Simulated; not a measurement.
# Ba2O6MnW, a composed functional: a self-consistent calculation at fixed positions

Program: an electronic-structure code (development build), plane waves with its own PAW datasets. The cell is strained, with displaced atoms. It was generated, and needn't be a real material.

## Input

Lengths are in Å, energies in eV and positions fractional. Keys for the starting density, mixing and convergence are left out.

```yaml
crystal:
  lattice:
    - [-0.013307, 4.047852, 4.065409]
    - [4.116001, -0.023192, 4.075295]
    - [4.135722, 4.077458, -0.042913]
  atoms:
    - { symbol: Ba, position: [0.249311, 0.257224, 0.267466] }
    - { symbol: Ba, position: [0.753724, 0.785942, 0.717989] }
    - { symbol: O, position: [0.777948, 0.272018, 0.236884] }
    - { symbol: O, position: [0.28804, 0.756893, 0.213462] }
    - { symbol: O, position: [0.29521, 0.744528, 0.70897] }
    - { symbol: O, position: [0.764551, 0.255912, 0.691335] }
    - { symbol: O, position: [0.257973, 0.266515, 0.733957] }
    - { symbol: O, position: [0.771858, 0.754306, 0.263973] }
    - { symbol: Mn, position: [0.973799, 0.987357, 0.038307] }
    - { symbol: W, position: [0.494728, 0.495815, 0.498336] }
kpoints:
  mp_grid: { grid: [4, 4, 4], shift: [0.0, 0.0, 0.0] }
magnetization:
  spin_polarized: false
scf:
  occupations: { method: gaussian, width: 0.031 }
  lower_state_search: "off"
hamiltonian:
  pseudopotentials: { kind: paw }
  xc: { exchange: r2scan, correlation: pbe }
basis:
  ecutwfc: 500
```

## Result

- Free energy: -29646.7085 eV per cell, -2964.6708 eV per atom (its zero depends on the PAW datasets)
- Energy extrapolated to zero smearing: -29646.7043 eV per cell
- Valence electrons: 85
- k-points at the start of the run: 36
- Spin: not polarised

Electrons near each atom are the smooth valence density's integral over a sphere (radii in Å: Ba 1.40, O 0.95, Mn 1.40, W 1.40). The spheres may overlap, only waves up to 11 Å⁻¹ are summed, and the values aren't ionic charges.

| Atom | Electrons |
|---|---|
| Ba 1 | 7.40 |
| Ba 2 | 7.40 |
| O 3 | 5.74 |
| O 4 | 5.73 |
| O 5 | 5.75 |
| O 6 | 5.78 |
| O 7 | 5.74 |
| O 8 | 5.78 |
| Mn 9 | 14.85 |
| W 10 | 13.09 |

Long-wave Fourier components of the smooth valence density, as the integral over the cell of the density times exp(-iG·r), in electrons:

| h k l | d, Å | Re | Im |
|---|---|---|---|
| 0 0 1 | 4.769 | -2.64 | -3.66 |
| 0 1 0 | 4.739 | 2.12 | 0.68 |
| 1 0 0 | 4.723 | 1.49 | 2.00 |
| 1 1 1 | 4.703 | 1.24 | -0.90 |
| 0 1 1 | 4.132 | 20.8 | 0.22 |
| 1 1 0 | 4.091 | 20.4 | 1.63 |
| 1 0 1 | 4.074 | 21.1 | -3.82 |
| 1 0 -1 | 2.919 | 13.6 | 4.23 |
| 0 1 -1 | 2.906 | 14.1 | 3.88 |
| 1 1 2 | 2.903 | 14.9 | -7.35 |
| 1 -1 0 | 2.899 | 14.6 | 4.14 |
| 1 2 1 | 2.896 | 14.6 | 3.85 |
| 2 1 1 | 2.868 | 14.1 | 1.54 |
| 0 1 2 | 2.496 | 3.52 | -3.84 |

This state isn't known to be the ground state. Spin polarisation was switched off, and a magnetic state may lie much lower.
